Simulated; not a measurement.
# O3ZrCa, r2SCAN: a self-consistent calculation at fixed positions

Program: an electronic-structure code (development build), plane waves with its own PAW datasets. The cell is strained, with displaced atoms. It was generated, and needn't be a real material.

## Input

Lengths are in Å, energies in eV and positions fractional. Keys for the starting density, mixing and convergence are left out.

```yaml
crystal:
  lattice:
    - [4.035756, 0.000133, -0.001084]
    - [0.000133, 4.078417, 0.001314]
    - [-0.001084, 0.001314, 4.058929]
  atoms:
    - { symbol: O, position: [0.504671, 0.50169, 0.008465] }
    - { symbol: O, position: [0.006794, 0.498339, 0.497509] }
    - { symbol: O, position: [0.488997, 0.004745, 0.497126] }
    - { symbol: Zr, position: [0.496885, 0.512152, 0.495125] }
    - { symbol: Ca, position: [0.991756, 0.002524, 0.006255] }
kpoints:
  mp_grid: { grid: [5, 5, 5], shift: [0.5, 0.5, 0.0] }
magnetization:
  spin_polarized: false
scf:
  occupations: { method: fermi_dirac, width: 0.069 }
  lower_state_search: "off"
hamiltonian:
  pseudopotentials: { kind: paw }
  xc: r2scan
basis:
  ecutwfc: 500
```

## Result

- Free energy: -7731.5223 eV per cell, -1546.3045 eV per atom (its zero depends on the PAW datasets)
- Energy extrapolated to zero smearing: -7731.5223 eV per cell
- Valence electrons: 40
- k-points at the start of the run: 63
- Spin: not polarised

Electrons near each atom are the smooth valence density's integral over a sphere (radii in Å: O 0.95, Zr 1.40, Ca 1.40). The spheres may overlap, only waves up to 11 Å⁻¹ are summed, and the values aren't ionic charges.

| Atom | Electrons |
|---|---|
| O 1 | 5.81 |
| O 2 | 5.82 |
| O 3 | 5.80 |
| Zr 4 | 10.83 |
| Ca 5 | 8.24 |

Long-wave Fourier components of the smooth valence density, as the integral over the cell of the density times exp(-iG·r), in electrons:

| h k l | d, Å | Re | Im |
|---|---|---|---|
| 0 1 0 | 4.078 | -6.20 | 0.33 |
| 0 0 1 | 4.059 | -6.21 | -0.98 |
| 1 0 0 | 4.036 | -6.17 | -0.23 |
| 0 1 1 | 2.878 | 6.49 | -0.10 |
| 0 1 -1 | 2.876 | 6.47 | -0.48 |
| 1 1 0 | 2.869 | 6.46 | -0.34 |
| 1 -1 0 | 2.869 | 6.46 | 0.62 |
| 1 0 -1 | 2.863 | 6.44 | 0.81 |
| 1 0 1 | 2.861 | 6.45 | 1.23 |
| 1 -1 -1 | 2.344 | 11.3 | 0.36 |
| 1 1 1 | 2.343 | 11.3 | -0.10 |
| 1 1 -1 | 2.343 | 11.3 | 0.66 |
| 1 -1 1 | 2.342 | 11.3 | -0.40 |
| 0 2 0 | 2.039 | 16.5 | -0.81 |

This state isn't known to be the ground state.
